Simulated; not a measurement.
# Te4Se2La2, PBE: a self-consistent calculation at fixed positions

Program: an electronic-structure code (development build), plane waves with its own PAW datasets. The cell is strained, with displaced atoms. It was generated, and needn't be a real material.

## Input

Lengths are in Å, energies in eV and positions fractional. Keys for the starting density, mixing and convergence are left out.

```yaml
crystal:
  lattice:
    - [4.326178, 0.015981, -0.000873]
    - [2.115838, -12.734141, 0.071058]
    - [0.000876, 0.024248, -4.334496]
  atoms:
    - { symbol: Te, position: [0.898968, 0.150304, 0.747403] }
    - { symbol: Te, position: [0.118141, 0.866097, 0.241523] }
    - { symbol: Te, position: [0.585188, 0.857481, 0.748375] }
    - { symbol: Te, position: [0.409483, 0.144731, 0.218711] }
    - { symbol: Se, position: [0.325768, 0.393636, 0.705527] }
    - { symbol: Se, position: [0.70791, 0.589939, 0.269355] }
    - { symbol: La, position: [0.163458, 0.653164, 0.785272] }
    - { symbol: La, position: [0.789935, 0.361903, 0.222749] }
kpoints:
  mp_grid: { grid: [4, 2, 4], shift: [0.5, 0.0, 0.0] }
magnetization:
  spin_polarized: false
scf:
  occupations: { method: fermi_dirac, width: 0.0617 }
  lower_state_search: "off"
hamiltonian:
  pseudopotentials: { kind: paw }
  xc: pbe
basis:
  ecutwfc: 420
```

## Result

- Free energy: -51367.5776 eV per cell, -6420.9472 eV per atom (its zero depends on the PAW datasets)
- Energy extrapolated to zero smearing: -51367.5644 eV per cell
- Valence electrons: 118
- k-points at the start of the run: 16
- Spin: not polarised

Electrons near each atom are the smooth valence density's integral over a sphere (radii in Å: Te 1.40, Se 1.40, La 1.40). The spheres may overlap, only waves up to 11 Å⁻¹ are summed, and the values aren't ionic charges.

| Atom | Electrons |
|---|---|
| Te 1 | 14.04 |
| Te 2 | 14.05 |
| Te 3 | 14.06 |
| Te 4 | 14.04 |
| Se 5 | 15.09 |
| Se 6 | 15.09 |
| La 7 | 8.13 |
| La 8 | 8.19 |

Long-wave Fourier components of the smooth valence density, as the integral over the cell of the density times exp(-iG·r), in electrons:

| h k l | d, Å | Re | Im |
|---|---|---|---|
| 0 1 0 | 12.741 | 0.52 | -1.87 |
| 0 2 0 | 6.371 | -7.05 | 2.14 |
| 0 0 1 | 4.334 | -0.06 | -0.24 |
| 1 0 0 | 4.270 | -6.56 | 0.44 |
| 1 1 0 | 4.260 | 0.64 | -1.71 |
| 0 3 0 | 4.247 | -23.9 | 3.13 |
| 0 1 -1 | 4.117 | -0.82 | -0.51 |
| 0 1 1 | 4.089 | 9.51 | 1.33 |
| 1 -1 0 | 3.866 | 7.17 | -5.50 |
| 1 2 0 | 3.843 | 11.0 | -2.26 |
| 0 2 -1 | 3.602 | 9.83 | 1.73 |
| 0 2 1 | 3.565 | -14.8 | -8.75 |
| 1 -2 0 | 3.310 | -17.2 | 6.23 |
| 1 3 0 | 3.286 | -13.4 | 0.61 |

This state isn't known to be the ground state.
